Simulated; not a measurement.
# MoO6CoSr2, r2SCAN: a self-consistent calculation at fixed positions

Program: an electronic-structure code (development build), plane waves with its own PAW datasets. The cell is a slab in vacuum. It was generated, and needn't be a real material.

## Input

Lengths are in Å, energies in eV and positions fractional. Keys for the starting density, mixing and convergence are left out.

```yaml
crystal:
  lattice:
    - [5.714871, 0.0, 0.0]
    - [2.919633, -4.947262, 0.0]
    - [0.0, 0.0, 14.040266]
  atoms:
    - { symbol: Mo, position: [0.065839, 0.024719, 0.043323], spin: 2.0 }
    - { symbol: O, position: [0.853441, 0.370787, 0.130047] }
    - { symbol: O, position: [0.533871, 0.550173, 0.291318] }
    - { symbol: O, position: [0.535603, 0.03021, 0.296688] }
    - { symbol: O, position: [0.887601, 0.866372, 0.126298] }
    - { symbol: O, position: [0.384728, 0.877043, 0.127357] }
    - { symbol: O, position: [0.022417, 0.544046, 0.283318] }
    - { symbol: Co, position: [0.729071, 0.692548, 0.210502], spin: 3.0 }
    - { symbol: Sr, position: [0.381746, 0.359821, 0.124371] }
    - { symbol: Sr, position: [0.028358, 0.040658, 0.291835] }
kpoints:
  mp_grid: { grid: [4, 4, 1], shift: [0.5, 0.0, 0.0] }
magnetization:
  spin_polarized: true
scf:
  occupations: { method: cold, width: 0.0104 }
hamiltonian:
  pseudopotentials: { kind: paw }
  xc: r2scan
basis:
  ecutwfc: 500
```

## Result

- Free energy: -20617.4078 eV per cell, -2061.7408 eV per atom (its zero depends on the PAW datasets)
- Energy extrapolated to zero smearing: -20617.4079 eV per cell
- Valence electrons: 87
- k-points at the start of the run: 8
- Spin: collinear
- Total spin moment of the cell: about 5.0 μB

Electrons near each atom are the smooth valence density's integral over a sphere (radii in Å: Mo 1.40, O 0.95, Co 1.39, Sr 1.40). The spheres may overlap, only waves up to 11 Å⁻¹ are summed, and the values aren't ionic charges. The spin moments are the program's own, from other spheres that don't overlap.

| Atom | Electrons | Spin moment, μB |
|---|---|---|
| Mo 1 | 12.58 | 1.37 |
| O 2 | 5.63 | 0.05 |
| O 3 | 5.43 | -0.44 |
| O 4 | 5.42 | -0.50 |
| O 5 | 5.64 | 0.09 |
| O 6 | 5.66 | 0.06 |
| O 7 | 5.53 | 0.33 |
| Co 8 | 17.12 | 2.20 |
| Sr 9 | 7.94 | 0.00 |
| Sr 10 | 7.91 | 0.01 |

Long-wave Fourier components of the smooth valence density, as the integral over the cell of the density times exp(-iG·r), in electrons:

| h k l | d, Å | Re | Im |
|---|---|---|---|
| 0 0 1 | 14.040 | 29.2 | -65.9 |
| 0 0 2 | 7.020 | -26.5 | -26.9 |
| 1 1 0 | 4.976 | -2.65 | -12.6 |
| 0 1 0 | 4.947 | 6.48 | 11.2 |
| 1 0 0 | 4.922 | 7.74 | 10.4 |
| 1 1 1 | 4.690 | -3.17 | 3.16 |
| 1 1 -1 | 4.690 | 13.7 | -14.7 |
| 0 0 3 | 4.680 | -3.65 | 3.64 |
| 0 1 1 | 4.666 | 19.8 | 2.17 |
| 0 1 -1 | 4.666 | -4.51 | -0.32 |
| 1 0 1 | 4.645 | 21.0 | -1.93 |
| 1 0 -1 | 4.645 | -5.12 | 0.13 |
| 1 1 2 | 4.059 | 12.9 | 4.21 |
| 1 1 -2 | 4.059 | 21.3 | 0.77 |

This state isn't known to be the ground state.
